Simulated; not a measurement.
# Gd2Mo2F3, r2SCAN: a self-consistent calculation at fixed positions

Program: an electronic-structure code (development build), plane waves with its own PAW datasets. The cell is a known structure type with other elements put in, then strained and with its atoms displaced. It was generated, and needn't be a real material.

## Input

Lengths are in Å, energies in eV and positions fractional. Keys for the starting density, mixing and convergence are left out.

```yaml
crystal:
  lattice:
    - [-0.000661, 3.533724, 0.029886]
    - [6.259178, -1.76803, 0.099471]
    - [2.280276, -0.047566, -5.521691]
  atoms:
    - { symbol: Gd, position: [0.411001, 0.778142, 0.83788] }
    - { symbol: Gd, position: [0.612832, 0.186086, 0.194978] }
    - { symbol: Mo, position: [0.174772, 0.293544, 0.637435] }
    - { symbol: Mo, position: [0.809097, 0.695925, 0.327004] }
    - { symbol: F, position: [0.26123, 0.463988, 0.283259] }
    - { symbol: F, position: [0.796574, 0.48129, 0.729967] }
    - { symbol: F, position: [0.03816, 0.030721, 0.963349] }
kpoints:
  mp_grid: { grid: [5, 3, 3], shift: [0.5, 0.5, 0.5] }
magnetization:
  spin_polarized: false
scf:
  occupations: { method: methfessel_paxton, width: 0.0313 }
hamiltonian:
  pseudopotentials: { kind: paw }
  xc: r2scan
total_charge: 1
basis:
  ecutwfc: 500
```

## Result

- Free energy: -31052.2440 eV per cell, -4436.0349 eV per atom (its zero depends on the PAW datasets)
- Energy extrapolated to zero smearing: -31052.2440 eV per cell
- Valence electrons: 84
- k-points at the start of the run: 23
- Spin: not polarised

Electrons near each atom are the smooth valence density's integral over a sphere (radii in Å: Gd 1.40, Mo 1.40, F 0.96). The spheres may overlap, only waves up to 11 Å⁻¹ are summed, and the values aren't ionic charges.

| Atom | Electrons |
|---|---|
| Gd 1 | 15.74 |
| Gd 2 | 15.74 |
| Mo 3 | 12.51 |
| Mo 4 | 12.26 |
| F 5 | 6.79 |
| F 6 | 6.72 |
| F 7 | 6.75 |

Long-wave Fourier components of the smooth valence density, as its integral over the cell times exp(-iG·r), in electrons:

| h k l | d, Å | Re | Im |
|---|---|---|---|
| 0 1 0 | 5.829 | -4.77 | -2.65 |
| 0 0 1 | 5.562 | 3.91 | -1.26 |
| 0 1 1 | 5.047 | 7.44 | 3.34 |
| 0 1 -1 | 3.445 | 19.1 | 4.15 |
| 1 0 0 | 3.387 | -5.00 | 0.31 |
| 1 -1 0 | 3.376 | -0.39 | 3.60 |
| 0 2 1 | 3.085 | -13.7 | -3.27 |
| 1 -1 -1 | 3.056 | 1.38 | 1.12 |
| 1 0 1 | 3.016 | 6.79 | 2.98 |
| 0 1 2 | 2.965 | -15.2 | 1.21 |
| 0 2 0 | 2.914 | -14.1 | -3.17 |
| 1 0 -1 | 2.784 | -16.9 | -3.40 |
| 0 0 2 | 2.781 | -22.1 | 4.33 |
| 1 -1 1 | 2.741 | -15.6 | 0.14 |

This state isn't known to be the ground state.
